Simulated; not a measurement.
# O2S2La2Cu2, PBE +U: a self-consistent calculation at fixed positions

Program: an electronic-structure code (development build), plane waves with its own PAW datasets. The cell is strained, with displaced atoms. It was generated, and needn't be a real material.

## Input

Lengths are in Å, energies in eV and positions fractional. Keys for the starting density, mixing and convergence are left out.

```yaml
crystal:
  lattice:
    - [3.894107, -0.042828, 0.027261]
    - [-0.042828, 3.841947, -0.114278]
    - [0.058102, -0.243567, 8.278688]
  atoms:
    - { symbol: O, position: [0.234737, 0.668989, 0.99717] }
    - { symbol: O, position: [0.706997, 0.338504, 0.99498] }
    - { symbol: S, position: [0.297036, 0.284276, 0.697375] }
    - { symbol: S, position: [0.720089, 0.707483, 0.365916] }
    - { symbol: La, position: [0.21795, 0.26274, 0.162659] }
    - { symbol: La, position: [0.744303, 0.734137, 0.833607] }
    - { symbol: Cu, position: [0.260891, 0.776739, 0.509839] }
    - { symbol: Cu, position: [0.691828, 0.251099, 0.505532] }
kpoints:
  mp_grid: { grid: [5, 5, 2], shift: [0.5, 0.0, 0.5] }
magnetization:
  spin_polarized: true
scf:
  occupations: { method: fermi_dirac }
hamiltonian:
  pseudopotentials: { kind: paw }
  xc: pbe
  hubbard:
    projectors: all-electron-ortho-atomic
    sites:
      - { species: Cu, l: d, u_eff: 3.8 }
      - { species: O, l: p, u_eff: 6.9 }
      - { species: S, l: p, u_eff: 0.0 }
    v: [{ species: [Cu, S], l: [d, p], v: 1.09, r_cut: 2.577 }]
basis:
  ecutwfc: 420
```

## Result

- Free energy: -28690.8514 eV per cell, -3586.3564 eV per atom (its zero depends on the PAW datasets)
- Energy extrapolated to zero smearing: -28690.8514 eV per cell
- Valence electrons: 84
- k-points at the start of the run: 25
- Spin: collinear, with every site's spin moment under 0.01 μB

Electrons near each atom are the smooth valence density's integral over a sphere (radii in Å: O 0.95, S 1.32, La 1.40, Cu 1.40). The spheres may overlap, only waves up to 11 Å⁻¹ are summed, and the values aren't ionic charges.

| Atom | Electrons |
|---|---|
| O 1 | 5.84 |
| O 2 | 5.86 |
| S 3 | 5.58 |
| S 4 | 5.67 |
| La 5 | 8.29 |
| La 6 | 8.47 |
| Cu 7 | 18.91 |
| Cu 8 | 19.07 |

Long-wave Fourier components of the smooth valence density, as the integral over the cell of the density times exp(-iG·r), in electrons:

| h k l | d, Å | Re | Im |
|---|---|---|---|
| 0 0 1 | 8.267 | -20.4 | 3.31 |
| 0 0 2 | 4.134 | 33.8 | -1.25 |
| 1 0 0 | 3.893 | -8.60 | -0.96 |
| 0 1 0 | 3.836 | -5.57 | -0.14 |
| 0 1 -1 | 3.561 | -3.61 | -0.75 |
| 1 0 1 | 3.540 | 4.06 | -2.17 |
| 1 0 -1 | 3.505 | 9.80 | 1.47 |
| 0 1 1 | 3.404 | -10.6 | -0.79 |
| 0 1 -2 | 2.898 | 8.23 | 2.16 |
| 1 0 2 | 2.853 | -17.7 | -0.02 |
| 1 0 -2 | 2.816 | 4.43 | 0.66 |
| 1 -1 0 | 2.762 | -22.7 | -7.64 |
| 0 0 3 | 2.756 | -22.2 | 1.82 |
| 0 1 2 | 2.733 | -9.97 | 0.34 |

This state isn't known to be the ground state.
